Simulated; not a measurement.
# N2Ni2P2F2, PBE with spin-orbit coupling: a self-consistent calculation at fixed positions

Program: an electronic-structure code (development build), plane waves with its own PAW datasets. The cell is a known structure type with other elements put in, at an estimated volume. It was generated, and needn't be a real material.

## Input

Lengths are in Å, energies in eV and positions fractional. Keys for the starting density, mixing and convergence are left out.

```yaml
crystal:
  lattice:
    - [3.5476947, 0.0, 0.0]
    - [0.0, 3.5476947, 0.0]
    - [0.0, 0.0, 8.06774675]
  atoms:
    - { symbol: "N", position: [0.25, 0.25, 0.33343] }
    - { symbol: "N", position: [0.75, 0.75, 0.66657] }
    - { symbol: Ni, position: [0.25, 0.75, 0.0], spin: 2, spin_axis: [-0.49993, 0.11514, -0.85838] }
    - { symbol: Ni, position: [0.75, 0.25, 0.0], spin: 2, spin_axis: [-0.49993, 0.11514, -0.85838] }
    - { symbol: P, position: [0.75, 0.75, 0.1444] }
    - { symbol: P, position: [0.25, 0.25, 0.8556] }
    - { symbol: F, position: [0.25, 0.75, 0.5] }
    - { symbol: F, position: [0.75, 0.25, 0.5] }
kpoints:
  mp_grid: { grid: [5, 5, 3], shift: [0.0, 0.0, 0.0] }
magnetization:
  noncollinear: true
  spin_orbit: true
scf:
  occupations: { method: fermi_dirac, width: 0.0846 }
hamiltonian:
  pseudopotentials: { kind: paw_fr }
  xc: pbe
basis:
  ecutwfc: 420
```

## Result

- Free energy: -15560.9485 eV per cell, -1945.1186 eV per atom (its zero depends on the PAW datasets)
- Energy extrapolated to zero smearing: -15560.8596 eV per cell
- Valence electrons: 70
- k-points at the start of the run: 38
- Spin: spinor wavefunctions
- Total spin moment of the cell: about (-0.3, 0.1, -4.0) μB

Electrons near each atom are the smooth valence density's integral over a sphere (radii in Å: N 1.02, Ni 1.38, P 1.39, F 0.96). The spheres may overlap, only waves up to 11 Å⁻¹ are summed, and the values aren't ionic charges. The spin moments are the program's own, under a smooth weight round each atom that overlaps its neighbours', so an atom can show some of a neighbour's spin and they needn't add up to the total.

| Atom | Electrons | Spin moment (x, y, z), μB |
|---|---|---|
| N 1 | 4.01 | -0.10, 0.02, -1.57 |
| N 2 | 4.01 | -0.10, 0.02, -1.57 |
| Ni 3 | 18.64 | 0.00, 0.00, -0.03 |
| Ni 4 | 18.64 | 0.00, 0.00, -0.03 |
| P 5 | 5.10 | 0.00, 0.00, 0.00 |
| P 6 | 5.10 | 0.00, 0.00, 0.00 |
| F 7 | 6.46 | -0.02, 0.01, -0.29 |
| F 8 | 6.46 | -0.02, 0.01, -0.29 |

Long-wave Fourier components of the smooth valence density, as its integral over the cell times exp(-iG·r), in electrons:

| h k l | d, Å | Re | Im |
|---|---|---|---|
| 0 0 1 | 8.068 | 21.3 | 0.00 |
| 0 0 2 | 4.034 | 37.6 | 0.00 |
| 0 1 1 | 3.248 | -2.68 | 0.00 |
| 0 1 -1 | 3.248 | 2.68 | 0.00 |
| 1 0 1 | 3.248 | -2.68 | 0.00 |
| 1 0 -1 | 3.248 | 2.68 | 0.00 |
| 0 0 3 | 2.689 | 18.8 | 0.00 |
| 0 1 2 | 2.664 | 7.27 | 0.00 |
| 0 1 -2 | 2.664 | -7.27 | 0.00 |
| 1 0 2 | 2.664 | 7.27 | 0.00 |
| 1 0 -2 | 2.664 | -7.27 | 0.00 |
| 1 1 0 | 2.509 | 26.9 | 0.00 |
| 1 -1 0 | 2.509 | -26.9 | 0.00 |
| 1 1 1 | 2.396 | 15.9 | 0.00 |

A later search on this cell and these settings reached a state 4.7 meV per atom lower, so the state above isn't the ground state.
